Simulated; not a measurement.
# Ni4Hf2, PBE with spin-orbit coupling: a self-consistent calculation at fixed positions

Program: an electronic-structure code (development build), plane waves with its own PAW datasets. The cell matches entry 1522692 of the Crystallography Open Database, at 1.007 times its volume per atom.

## Input

Lengths are in Å, energies in eV and positions fractional. Keys for the starting density, mixing and convergence are left out.

```yaml
crystal:
  lattice:
    - [0.0, 3.46114, 3.46114]
    - [3.46114, 0.0, 3.46114]
    - [3.46114, 3.46114, 0.0]
  atoms:
    - { symbol: Ni, position: [0.625, 0.625, 0.625] }
    - { symbol: Ni, position: [0.125, 0.625, 0.625] }
    - { symbol: Ni, position: [0.625, 0.625, 0.125] }
    - { symbol: Ni, position: [0.625, 0.125, 0.625] }
    - { symbol: Hf, position: [0.0, 0.0, 0.0] }
    - { symbol: Hf, position: [0.25, 0.25, 0.25] }
kpoints:
  mp_grid: { grid: [5, 5, 5], shift: [0.0, 0.0, 0.0] }
magnetization:
  noncollinear: true
  spin_orbit: true
scf:
  occupations: { method: fermi_dirac }
hamiltonian:
  pseudopotentials: { kind: paw_fr }
  xc: pbe
basis:
  ecutwfc: 420
```

## Result

- Free energy: -54843.0734 eV per cell, -9140.5122 eV per atom (its zero depends on the PAW datasets)
- Energy extrapolated to zero smearing: -54843.0030 eV per cell
- Valence electrons: 124
- k-points at the start of the run: 10
- Spin: spinor wavefunctions, with every site's spin moment under 0.01 μB

Electrons near each atom are the smooth valence density's integral over a sphere (radii in Å: Ni 1.38, Hf 1.40). The spheres may overlap, only waves up to 11 Å⁻¹ are summed, and the values aren't ionic charges.

| Atom | Electrons |
|---|---|
| Ni 1 | 18.03 |
| Ni 2 | 18.03 |
| Ni 3 | 18.03 |
| Ni 4 | 18.03 |
| Hf 5 | 23.98 |
| Hf 6 | 23.98 |

Long-wave Fourier components of the smooth valence density, as its integral over the cell times exp(-iG·r), in electrons:

| h k l | d, Å | Re | Im |
|---|---|---|---|
| 0 0 1 | 3.997 | -1.27 | 1.27 |
| 0 1 0 | 3.997 | -1.27 | 1.27 |
| 1 0 0 | 3.997 | -1.27 | 1.27 |
| 1 1 1 | 3.997 | -1.27 | -1.27 |
| 0 1 -1 | 2.447 | 29.7 | 0.00 |
| 1 0 -1 | 2.447 | 29.7 | 0.00 |
| 1 1 2 | 2.447 | 29.7 | 0.00 |
| 1 2 1 | 2.447 | 29.7 | 0.00 |
| 1 -1 0 | 2.447 | 29.7 | 0.00 |
| 2 1 1 | 2.447 | 29.7 | 0.00 |
| 0 1 2 | 2.087 | 28.0 | 28.0 |
| 0 2 1 | 2.087 | 28.0 | 28.0 |
| 1 0 2 | 2.087 | 28.0 | 28.0 |
| 1 1 -1 | 2.087 | 28.0 | -28.0 |

This state isn't known to be the ground state.
